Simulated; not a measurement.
# Pd4Ce2Sn4, a composed functional: a self-consistent calculation at fixed positions

Program: an electronic-structure code (development build), plane waves with its own PAW datasets. The cell is a known structure type with other elements put in, at an estimated volume. It was generated, and needn't be a real material.

## Input

Lengths are in Å, energies in eV and positions fractional. Keys for the starting density, mixing and convergence are left out.

```yaml
crystal:
  lattice:
    - [4.461006, 0.0, 0.0]
    - [0.0, 4.461006, 0.0]
    - [0.0, 0.0, 9.959178]
  atoms:
    - { symbol: Pd, position: [0.0, 0.5, 0.6391] }
    - { symbol: Pd, position: [0.5, 0.0, 0.3609] }
    - { symbol: Ce, position: [0.0, 0.5, 0.2434] }
    - { symbol: Ce, position: [0.5, 0.0, 0.7566] }
    - { symbol: Sn, position: [0.0, 0.0, 0.5] }
    - { symbol: Sn, position: [0.5, 0.5, 0.5] }
    - { symbol: Pd, position: [0.0, 0.0, 0.0] }
    - { symbol: Pd, position: [0.5, 0.5, 0.0] }
    - { symbol: Sn, position: [0.0, 0.5, 0.894] }
    - { symbol: Sn, position: [0.5, 0.0, 0.106] }
kpoints:
  mp_grid: { grid: [4, 4, 2], shift: [0.0, 0.0, 0.0] }
magnetization:
  spin_polarized: false
scf:
  occupations: { method: fermi_dirac }
  lower_state_search: "off"
hamiltonian:
  pseudopotentials: { kind: paw }
  xc: { exchange: rpw86, correlation: pbe }
basis:
  ecutwfc: 420
```

## Result

- Free energy: -65635.1192 eV per cell, -6563.5119 eV per atom (its zero depends on the PAW datasets)
- Energy extrapolated to zero smearing: -65634.8866 eV per cell
- Valence electrons: 152
- k-points at the start of the run: 12
- Spin: not polarised

Electrons near each atom are the smooth valence density's integral over a sphere (radii in Å: Pd 1.40, Ce 1.40, Sn 1.40). The spheres may overlap, only waves up to 11 Å⁻¹ are summed, and the values aren't ionic charges.

| Atom | Electrons |
|---|---|
| Pd 1 | 17.62 |
| Pd 2 | 17.62 |
| Ce 3 | 9.30 |
| Ce 4 | 9.30 |
| Sn 5 | 12.54 |
| Sn 6 | 12.54 |
| Pd 7 | 17.78 |
| Pd 8 | 17.78 |
| Sn 9 | 12.84 |
| Sn 10 | 12.84 |

Long-wave Fourier components of the smooth valence density, as its integral over the cell times exp(-iG·r), in electrons:

| h k l | d, Å | Re | Im |
|---|---|---|---|
| 0 0 1 | 9.959 | 7.64 | 0.00 |
| 0 0 2 | 4.980 | 36.4 | 0.00 |
| 0 1 1 | 4.071 | 0.00 | -20.5 |
| 0 1 -1 | 4.071 | 0.00 | 20.5 |
| 1 0 1 | 4.071 | 0.00 | 20.5 |
| 1 0 -1 | 4.071 | 0.00 | -20.5 |
| 0 1 2 | 3.323 | 0.00 | 8.42 |
| 0 1 -2 | 3.323 | 0.00 | -8.42 |
| 1 0 2 | 3.323 | 0.00 | -8.42 |
| 1 0 -2 | 3.323 | 0.00 | 8.42 |
| 0 0 3 | 3.320 | 20.6 | 0.00 |
| 1 1 0 | 3.154 | -9.69 | 0.00 |
| 1 -1 0 | 3.154 | -9.69 | 0.00 |
| 1 1 1 | 3.007 | 8.75 | 0.00 |

This state isn't known to be the ground state.
